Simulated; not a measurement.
# YbBi2Mg2, HSE06: a self-consistent calculation at fixed positions

Program: an electronic-structure code (development build), plane waves with its own PAW datasets. The cell is strained, with displaced atoms. It was generated, and needn't be a real material.

## Input

Lengths are in Å, energies in eV and positions fractional. Keys for the starting density, mixing and convergence are left out.

```yaml
crystal:
  lattice:
    - [2.24756, 4.161981, 0.035539]
    - [-2.418751, 4.260818, -0.050823]
    - [0.139714, -0.014276, 7.645551]
  atoms:
    - { symbol: Yb, position: [0.946633, 0.00269, 0.98893] }
    - { symbol: Bi, position: [0.702679, 0.586264, 0.261791] }
    - { symbol: Bi, position: [0.321434, 0.351183, 0.763496] }
    - { symbol: Mg, position: [0.681909, 0.688113, 0.628728] }
    - { symbol: Mg, position: [0.347993, 0.319492, 0.365613] }
kpoints:
  mp_grid: { grid: [3, 3, 1], shift: [0, 0, 0] }
magnetization:
  spin_polarized: false
scf:
  occupations: { method: fermi_dirac }
hamiltonian:
  pseudopotentials: { kind: paw }
  xc: hse06
basis:
  ecutwfc: 420
```

## Result

The hybrid ran on the mesh above. Its free energy and density were then corrected to a 5×4×3 mesh, by adding the change that a PBE run showed between the two meshes.

- Free energy: -42445.4637 eV per cell, -8489.0927 eV per atom (its zero depends on the PAW datasets)
- Valence electrons: 74
- k-points at the start of the run: 5
- Spin: not polarised

Electrons near each atom are the smooth valence density's integral over a sphere (radii in Å: Yb 1.40, Bi 1.40, Mg 1.40). The spheres may overlap, only waves up to 11 Å⁻¹ are summed, and the values aren't ionic charges.

| Atom | Electrons |
|---|---|
| Yb 1 | 22.06 |
| Bi 2 | 13.10 |
| Bi 3 | 13.09 |
| Mg 4 | 8.89 |
| Mg 5 | 8.90 |

Long-wave Fourier components of the smooth valence density, as its integral over the cell times exp(-iG·r), in electrons:

| h k l | d, Å | Re | Im |
|---|---|---|---|
| 0 0 1 | 7.642 | 9.82 | 1.32 |
| 1 1 0 | 4.209 | 1.27 | 6.23 |
| 0 1 0 | 4.151 | -2.59 | -3.25 |
| 1 0 0 | 4.008 | 2.58 | 7.58 |
| 0 0 2 | 3.821 | -2.51 | 5.72 |
| 0 1 -1 | 3.701 | 20.1 | -5.79 |
| 1 1 -1 | 3.690 | 32.7 | 8.53 |
| 1 1 1 | 3.683 | 14.0 | 4.69 |
| 0 1 1 | 3.597 | 24.6 | 2.48 |
| 1 0 1 | 3.594 | 29.5 | 4.78 |
| 1 0 -1 | 3.506 | 14.6 | 3.03 |
| 0 1 -2 | 2.860 | 14.1 | 2.06 |
| 1 1 -2 | 2.833 | 32.5 | 2.51 |
| 1 1 2 | 2.825 | 9.15 | 7.73 |

This state isn't known to be the ground state.
